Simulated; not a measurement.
# Pt3Os, r2SCAN: a self-consistent calculation at fixed positions

Program: an electronic-structure code (development build), plane waves with its own PAW datasets. The cell is a known structure type with other elements put in, then strained and with its atoms displaced. It was generated, and needn't be a real material.

## Input

Lengths are in Å, energies in eV and positions fractional. Keys for the starting density, mixing and convergence are left out.

```yaml
crystal:
  lattice:
    - [3.81634, -0.030806, 0.076191]
    - [-0.030806, 3.965903, 0.077317]
    - [0.076191, 0.077317, 4.011743]
  atoms:
    - { symbol: Pt, position: [0.956253, 0.507659, 0.51366] }
    - { symbol: Pt, position: [0.532349, 0.018056, 0.462616] }
    - { symbol: Pt, position: [0.401661, 0.563534, 0.969618] }
    - { symbol: Os, position: [0.01949, 0.048576, 0.047218] }
kpoints:
  mp_grid: { grid: [5, 5, 5], shift: [0.0, 0.5, 0.0] }
magnetization:
  spin_polarized: false
scf:
  occupations: { method: fermi_dirac }
  lower_state_search: "off"
hamiltonian:
  pseudopotentials: { kind: paw }
  xc: r2scan
basis:
  ecutwfc: 500
```

## Result

- Free energy: -49005.7963 eV per cell, -12251.4491 eV per atom (its zero depends on the PAW datasets)
- Energy extrapolated to zero smearing: -49005.7123 eV per cell
- Valence electrons: 70
- k-points at the start of the run: 63
- Spin: not polarised

Electrons near each atom are the smooth valence density's integral over a sphere (radii in Å: Pt 1.40, Os 1.40). The spheres may overlap, only waves up to 11 Å⁻¹ are summed, and the values aren't ionic charges.

| Atom | Electrons |
|---|---|
| Pt 1 | 17.27 |
| Pt 2 | 17.30 |
| Pt 3 | 17.32 |
| Os 4 | 15.05 |

Long-wave Fourier components of the smooth valence density, as its integral over the cell times exp(-iG·r), in electrons:

| h k l | d, Å | Re | Im |
|---|---|---|---|
| 0 0 1 | 4.007 | -2.29 | -2.79 |
| 0 1 0 | 3.963 | -1.49 | 0.88 |
| 1 0 0 | 3.814 | 0.20 | -2.74 |
| 0 1 1 | 2.875 | -3.06 | -5.42 |
| 1 0 1 | 2.819 | 0.86 | -12.5 |
| 1 -1 0 | 2.772 | -6.09 | 7.80 |
| 0 1 -1 | 2.764 | 0.58 | 9.34 |
| 1 1 0 | 2.725 | -1.95 | -0.38 |
| 1 0 -1 | 2.710 | -1.24 | -10.3 |
| 1 1 1 | 2.313 | 28.1 | -0.63 |
| 1 -1 1 | 2.281 | 24.5 | 9.59 |
| 1 -1 -1 | 2.278 | 25.6 | 9.31 |
| 1 1 -1 | 2.198 | 26.8 | -2.19 |
| 0 0 2 | 2.004 | 22.1 | 1.31 |

This state isn't known to be the ground state.
